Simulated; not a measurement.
# Cl4Se4Nb2, PBE: a self-consistent calculation at fixed positions

Program: an electronic-structure code (development build), plane waves with its own PAW datasets. The cell is a crystal's, with a point defect. It was generated, and needn't be a real material.

## Input

Lengths are in Å, energies in eV and positions fractional. Keys for the starting density, mixing and convergence are left out.

```yaml
crystal:
  lattice:
    - [6.467675, -0.053544, 0.000566]
    - [-3.27765, 5.910707, -0.023702]
    - [-2.706949, 1.835105, 6.734019]
  atoms:
    - { symbol: Cl, position: [0.58128, 0.355556, 0.214823] }
    - { symbol: Se, position: [0.42008, 0.64427, 0.782262] }
    - { symbol: Se, position: [0.913544, 0.098541, 0.671919] }
    - { symbol: Cl, position: [0.087129, 0.896191, 0.333761] }
    - { symbol: Cl, position: [0.168887, 0.514588, 0.207884] }
    - { symbol: Cl, position: [0.840097, 0.477953, 0.786212] }
    - { symbol: Se, position: [0.261125, 0.046291, 0.853764] }
    - { symbol: Se, position: [0.744509, 0.949726, 0.1479] }
    - { symbol: Nb, position: [0.121158, 0.258949, 0.999208] }
    - { symbol: Nb, position: [0.86651, 0.734758, 0.99777] }
kpoints:
  mp_grid: { grid: [4, 3, 3], shift: [0.5, 0.0, 0.0] }
magnetization:
  spin_polarized: false
scf:
  occupations: { method: fermi_dirac }
  lower_state_search: "off"
hamiltonian:
  pseudopotentials: { kind: paw }
  xc: pbe
basis:
  ecutwfc: 420
```

## Result

- Free energy: -35306.0623 eV per cell, -3530.6062 eV per atom (its zero depends on the PAW datasets)
- Energy extrapolated to zero smearing: -35306.0058 eV per cell
- Valence electrons: 118
- k-points at the start of the run: 18
- Spin: not polarised

Electrons near each atom are the smooth valence density's integral over a sphere (radii in Å: Cl 1.28, Se 1.40, Nb 1.40). The spheres may overlap, only waves up to 11 Å⁻¹ are summed, and the values aren't ionic charges.

| Atom | Electrons |
|---|---|
| Cl 1 | 6.20 |
| Se 2 | 14.95 |
| Se 3 | 15.04 |
| Cl 4 | 6.20 |
| Cl 5 | 6.21 |
| Cl 6 | 6.20 |
| Se 7 | 15.06 |
| Se 8 | 15.02 |
| Nb 9 | 11.21 |
| Nb 10 | 11.19 |

Long-wave Fourier components of the smooth valence density, as the integral over the cell of the density times exp(-iG·r), in electrons:

| h k l | d, Å | Re | Im |
|---|---|---|---|
| 0 0 1 | 6.741 | 37.1 | 16.3 |
| 0 1 0 | 5.687 | 17.4 | 1.96 |
| 1 0 0 | 5.498 | 18.1 | 0.71 |
| 1 -1 -1 | 5.359 | 17.5 | -5.09 |
| 1 -1 0 | 5.142 | 24.0 | 16.1 |
| 0 1 1 | 5.028 | 4.40 | 4.50 |
| 1 0 -1 | 4.798 | -10.0 | -1.67 |
| 0 1 -1 | 3.884 | -0.18 | 2.26 |
| 1 0 1 | 3.871 | 14.7 | -3.04 |
| 1 -1 -2 | 3.631 | -23.9 | -8.88 |
| 1 -1 1 | 3.433 | 6.66 | 1.90 |
| 0 0 2 | 3.371 | -21.1 | -3.05 |
| 1 -2 -1 | 3.370 | -7.19 | -8.71 |
| 1 1 0 | 3.330 | 7.33 | -4.16 |

This state isn't known to be the ground state.
